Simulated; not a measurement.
# Ni2AsMg2, a composed functional: a self-consistent calculation at fixed positions

Program: an electronic-structure code (development build), plane waves with its own PAW datasets. The cell is a crystal's, with a point defect. It was generated, and needn't be a real material.

## Input

Lengths are in Å, energies in eV and positions fractional. Keys for the starting density, mixing and convergence are left out.

```yaml
crystal:
  lattice:
    - [4.006576, -0.00724, -0.000527]
    - [-0.00724, 3.986016, -0.007048]
    - [-0.000831, -0.011099, 6.280655]
  atoms:
    - { symbol: Ni, position: [0.976191, 0.053246, 0.978765] }
    - { symbol: Ni, position: [0.544752, 0.500035, 0.990141] }
    - { symbol: As, position: [0.001314, 0.433009, 0.327619] }
    - { symbol: Mg, position: [0.494057, 0.009691, 0.239211] }
    - { symbol: Mg, position: [0.93715, 0.464683, 0.768639] }
kpoints:
  mp_grid: { grid: [5, 5, 3], shift: [0.0, 0.5, 0.5] }
magnetization:
  spin_polarized: false
scf:
  occupations: { method: fermi_dirac }
  lower_state_search: "off"
hamiltonian:
  pseudopotentials: { kind: paw }
  xc: { exchange: r2scan, correlation: pbe }
basis:
  ecutwfc: 500
```

## Result

- Free energy: -20403.7105 eV per cell, -4080.7421 eV per atom (its zero depends on the PAW datasets)
- Energy extrapolated to zero smearing: -20403.6454 eV per cell
- Valence electrons: 71
- k-points at the start of the run: 38
- Spin: not polarised

Electrons near each atom are the smooth valence density's integral over a sphere (radii in Å: Ni 1.38, As 1.40, Mg 1.40). The spheres may overlap, only waves up to 11 Å⁻¹ are summed, and the values aren't ionic charges.

| Atom | Electrons |
|---|---|
| Ni 1 | 17.57 |
| Ni 2 | 17.55 |
| As 3 | 14.02 |
| Mg 4 | 9.07 |
| Mg 5 | 9.44 |

Long-wave Fourier components of the smooth valence density, as its integral over the cell times exp(-iG·r), in electrons:

| h k l | d, Å | Re | Im |
|---|---|---|---|
| 0 0 1 | 6.281 | 28.8 | -8.67 |
| 1 0 0 | 4.007 | 11.6 | 9.23 |
| 0 1 0 | 3.986 | -11.4 | -12.1 |
| 1 0 -1 | 3.378 | -0.79 | 0.95 |
| 1 0 1 | 3.377 | -8.31 | 12.2 |
| 0 1 -1 | 3.371 | 5.56 | 2.03 |
| 0 1 1 | 3.360 | 1.34 | -7.75 |
| 0 0 2 | 3.140 | 7.26 | 14.8 |
| 1 -1 0 | 2.831 | 2.04 | 4.63 |
| 1 1 0 | 2.821 | 4.42 | -13.8 |
| 1 -1 1 | 2.583 | 28.8 | 9.88 |
| 1 -1 -1 | 2.579 | 22.4 | -9.05 |
| 1 1 -1 | 2.576 | 25.5 | -15.4 |
| 1 1 1 | 2.571 | 28.3 | 6.21 |

This state isn't known to be the ground state.
